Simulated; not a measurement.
# Sb4Th2, BLYP: a self-consistent calculation at fixed positions

Program: an electronic-structure code (development build), plane waves with its own PAW datasets. The cell matches entry 2310577 of the Crystallography Open Database, at 1.015 times its volume per atom.

## Input

Lengths are in Å, energies in eV and positions fractional. Keys for the starting density, mixing and convergence are left out.

```yaml
crystal:
  lattice:
    - [4.374016, 0.0, 0.0]
    - [0.0, 4.374016, 0.0]
    - [0.0, 0.0, 9.216282]
  atoms:
    - { symbol: Sb, position: [0.0, 0.0, 0.0] }
    - { symbol: Sb, position: [0.5, 0.5, 0.0] }
    - { symbol: Th, position: [0.0, 0.5, 0.275] }
    - { symbol: Th, position: [0.5, 0.0, 0.725] }
    - { symbol: Sb, position: [0.0, 0.5, 0.637] }
    - { symbol: Sb, position: [0.5, 0.0, 0.363] }
kpoints:
  mp_grid: { grid: [4, 4, 2], shift: [0.0, 0.0, 0.5] }
magnetization:
  spin_polarized: false
scf:
  occupations: { method: fermi_dirac }
  lower_state_search: "off"
hamiltonian:
  pseudopotentials: { kind: paw }
  xc: blyp
basis:
  ecutwfc: 420
```

## Result

- Free energy: -52539.9949 eV per cell, -8756.6658 eV per atom (its zero depends on the PAW datasets)
- Energy extrapolated to zero smearing: -52539.9396 eV per cell
- Valence electrons: 84
- k-points at the start of the run: 6
- Spin: not polarised

Electrons near each atom are the smooth valence density's integral over a sphere (radii in Å: Sb 1.40, Th 1.40). The spheres may overlap, only waves up to 11 Å⁻¹ are summed, and the values aren't ionic charges.

| Atom | Electrons |
|---|---|
| Sb 1 | 13.20 |
| Sb 2 | 13.20 |
| Th 3 | 8.54 |
| Th 4 | 8.54 |
| Sb 5 | 13.31 |
| Sb 6 | 13.31 |

Long-wave Fourier components of the smooth valence density, as its integral over the cell times exp(-iG·r), in electrons:

| h k l | d, Å | Re | Im |
|---|---|---|---|
| 0 0 1 | 9.216 | 6.41 | 0.00 |
| 0 0 2 | 4.608 | 6.26 | 0.00 |
| 0 1 1 | 3.952 | 0.00 | -4.77 |
| 0 1 -1 | 3.952 | 0.00 | 4.77 |
| 1 0 1 | 3.952 | 0.00 | 4.77 |
| 1 0 -1 | 3.952 | 0.00 | -4.77 |
| 0 1 2 | 3.172 | 0.00 | 16.0 |
| 0 1 -2 | 3.172 | 0.00 | -16.0 |
| 1 0 2 | 3.172 | 0.00 | -16.0 |
| 1 0 -2 | 3.172 | 0.00 | 16.0 |
| 1 1 0 | 3.093 | -8.01 | 0.00 |
| 1 -1 0 | 3.093 | -8.01 | 0.00 |
| 0 0 3 | 3.072 | 37.0 | 0.00 |
| 1 1 1 | 2.932 | 30.0 | 0.00 |

This state isn't known to be the ground state.
